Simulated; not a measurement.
# NaBa2CO6, PBE: a self-consistent calculation at fixed positions

Program: an electronic-structure code (development build), plane waves with its own PAW datasets. The cell is a known structure type with other elements put in, then strained and with its atoms displaced. It was generated, and needn't be a real material.

## Input

Lengths are in Å, energies in eV and positions fractional. Keys for the starting density, mixing and convergence are left out.

```yaml
crystal:
  lattice:
    - [0.083954, 4.368355, 3.966225]
    - [4.253972, -0.032294, 4.082473]
    - [4.124008, 4.354639, 0.097671]
  atoms:
    - { symbol: Na, position: [0.454057, 0.534236, 0.478357] }
    - { symbol: Ba, position: [0.27067, 0.245733, 0.254874] }
    - { symbol: Ba, position: [0.751424, 0.786994, 0.736212] }
    - { symbol: C, position: [0.986241, 0.032944, 0.002638] }
    - { symbol: O, position: [0.771147, 0.230635, 0.216971] }
    - { symbol: O, position: [0.249138, 0.761831, 0.225509] }
    - { symbol: O, position: [0.257826, 0.747417, 0.764226] }
    - { symbol: O, position: [0.794474, 0.212976, 0.791256] }
    - { symbol: O, position: [0.226316, 0.216898, 0.793826] }
    - { symbol: O, position: [0.793592, 0.795692, 0.22185] }
kpoints:
  mp_grid: { grid: [4, 4, 4], shift: [0.0, 0.5, 0.0] }
magnetization:
  spin_polarized: false
scf:
  occupations: { method: fermi_dirac }
  lower_state_search: "off"
hamiltonian:
  pseudopotentials: { kind: paw }
  xc: pbe
basis:
  ecutwfc: 420
```

## Result

- Free energy: -17035.1546 eV per cell, -1703.5155 eV per atom (its zero depends on the PAW datasets)
- Energy extrapolated to zero smearing: -17034.9491 eV per cell
- Valence electrons: 69
- k-points at the start of the run: 32
- Spin: not polarised

Electrons near each atom are the smooth valence density's integral over a sphere (radii in Å: Na 1.40, Ba 1.40, C 1.06, O 0.95). The spheres may overlap, only waves up to 11 Å⁻¹ are summed, and the values aren't ionic charges.

| Atom | Electrons |
|---|---|
| Na 1 | 8.78 |
| Ba 2 | 7.36 |
| Ba 3 | 7.36 |
| C 4 | 3.39 |
| O 5 | 5.50 |
| O 6 | 5.45 |
| O 7 | 5.39 |
| O 8 | 5.47 |
| O 9 | 5.48 |
| O 10 | 5.44 |

Long-wave Fourier components of the smooth valence density, as its integral over the cell times exp(-iG·r), in electrons:

| h k l | d, Å | Re | Im |
|---|---|---|---|
| 0 1 0 | 4.911 | 1.82 | 1.00 |
| 1 1 1 | 4.864 | 1.49 | -2.57 |
| 1 0 0 | 4.720 | -1.05 | -2.38 |
| 0 0 1 | 4.701 | 0.75 | -1.25 |
| 1 0 1 | 4.377 | 9.39 | 4.15 |
| 0 1 1 | 4.143 | 9.75 | -2.31 |
| 1 1 0 | 3.971 | 11.1 | 2.12 |
| 1 -1 0 | 3.025 | 6.28 | 7.10 |
| 1 1 2 | 2.993 | 7.03 | -0.06 |
| 0 1 -1 | 2.947 | 7.31 | -4.59 |
| 1 2 1 | 2.945 | 7.41 | -2.02 |
| 2 1 1 | 2.935 | 7.03 | 4.92 |
| 1 0 -1 | 2.794 | 6.62 | 1.22 |
| 1 -1 1 | 2.626 | -6.86 | -2.43 |

This state isn't known to be the ground state.
